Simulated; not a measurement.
# Mg4Sn4Sr4, r2SCAN: a self-consistent calculation at fixed positions

Program: an electronic-structure code (development build), plane waves with its own PAW datasets. The cell is a slab in vacuum. It was generated, and needn't be a real material.

## Input

Lengths are in Å, energies in eV and positions fractional. Keys for the starting density, mixing and convergence are left out.

```yaml
crystal:
  lattice:
    - [5.015792, 0.0, 0.0]
    - [-0.138996, 8.90181, 0.0]
    - [0.0, 0.0, 24.03162511]
  atoms:
    - { symbol: Mg, position: [0.267994, 0.06684, 0.52216079] }
    - { symbol: Mg, position: [0.733961, 0.574242, 0.59194274] }
    - { symbol: Mg, position: [0.243412, 0.432793, 0.35370059] }
    - { symbol: Mg, position: [0.729139, 0.930676, 0.42234708] }
    - { symbol: Sn, position: [0.246812, 0.103424, 0.39754408] }
    - { symbol: Sn, position: [0.752869, 0.604918, 0.38375983] }
    - { symbol: Sn, position: [0.227161, 0.399749, 0.56846686] }
    - { symbol: Sn, position: [0.763249, 0.906622, 0.54553295] }
    - { symbol: Sr, position: [0.222212, 0.709603, 0.47980172] }
    - { symbol: Sr, position: [0.734087, 0.204988, 0.63767799] }
    - { symbol: Sr, position: [0.210716, 0.831605, 0.64629941] }
    - { symbol: Sr, position: [0.759931, 0.328355, 0.47136782] }
kpoints:
  mp_grid: { grid: [4, 2, 1], shift: [0.0, 0.0, 0.0] }
magnetization:
  spin_polarized: false
scf:
  occupations: { method: cold, width: 0.1702 }
  lower_state_search: "off"
hamiltonian:
  pseudopotentials: { kind: paw }
  xc: r2scan
efield:
  axis: 3
  dipole_correction: true
basis:
  ecutwfc: 500
```

## Result

- Free energy: -46082.5590 eV per cell, -3840.2133 eV per atom (its zero depends on the PAW datasets)
- Energy extrapolated to zero smearing: -46082.5563 eV per cell
- Valence electrons: 136
- k-points at the start of the run: 6
- Spin: not polarised

Electrons near each atom are the smooth valence density's integral over a sphere (radii in Å: Mg 1.40, Sn 1.40, Sr 1.40). The spheres may overlap, only waves up to 11 Å⁻¹ are summed, and the values aren't ionic charges.

| Atom | Electrons |
|---|---|
| Mg 1 | 8.86 |
| Mg 2 | 8.80 |
| Mg 3 | 8.68 |
| Mg 4 | 8.82 |
| Sn 5 | 12.20 |
| Sn 6 | 12.24 |
| Sn 7 | 12.29 |
| Sn 8 | 12.35 |
| Sr 9 | 8.01 |
| Sr 10 | 7.96 |
| Sr 11 | 7.95 |
| Sr 12 | 8.01 |

Long-wave Fourier components of the smooth valence density, as its integral over the cell times exp(-iG·r), in electrons:

| h k l | d, Å | Re | Im |
|---|---|---|---|
| 0 0 1 | 24.032 | -112 | -1.40 |
| 0 0 2 | 12.016 | 55.4 | 2.10 |
| 0 1 0 | 8.902 | 0.98 | 0.21 |
| 0 1 1 | 8.348 | -4.23 | 4.38 |
| 0 1 -1 | 8.348 | -2.05 | -5.38 |
| 0 0 3 | 8.011 | 0.51 | 0.00 |
| 0 1 2 | 7.153 | 8.80 | -1.10 |
| 0 1 -2 | 7.153 | 7.66 | 3.42 |
| 0 0 4 | 6.008 | -29.7 | -6.13 |
| 0 1 3 | 5.955 | -11.3 | -8.82 |
| 0 1 -3 | 5.955 | -14.1 | 5.56 |
| 1 0 0 | 5.015 | 3.13 | 0.47 |
| 0 1 4 | 4.980 | 10.1 | 16.2 |
| 0 1 -4 | 4.980 | 16.1 | -13.7 |

This state isn't known to be the ground state.
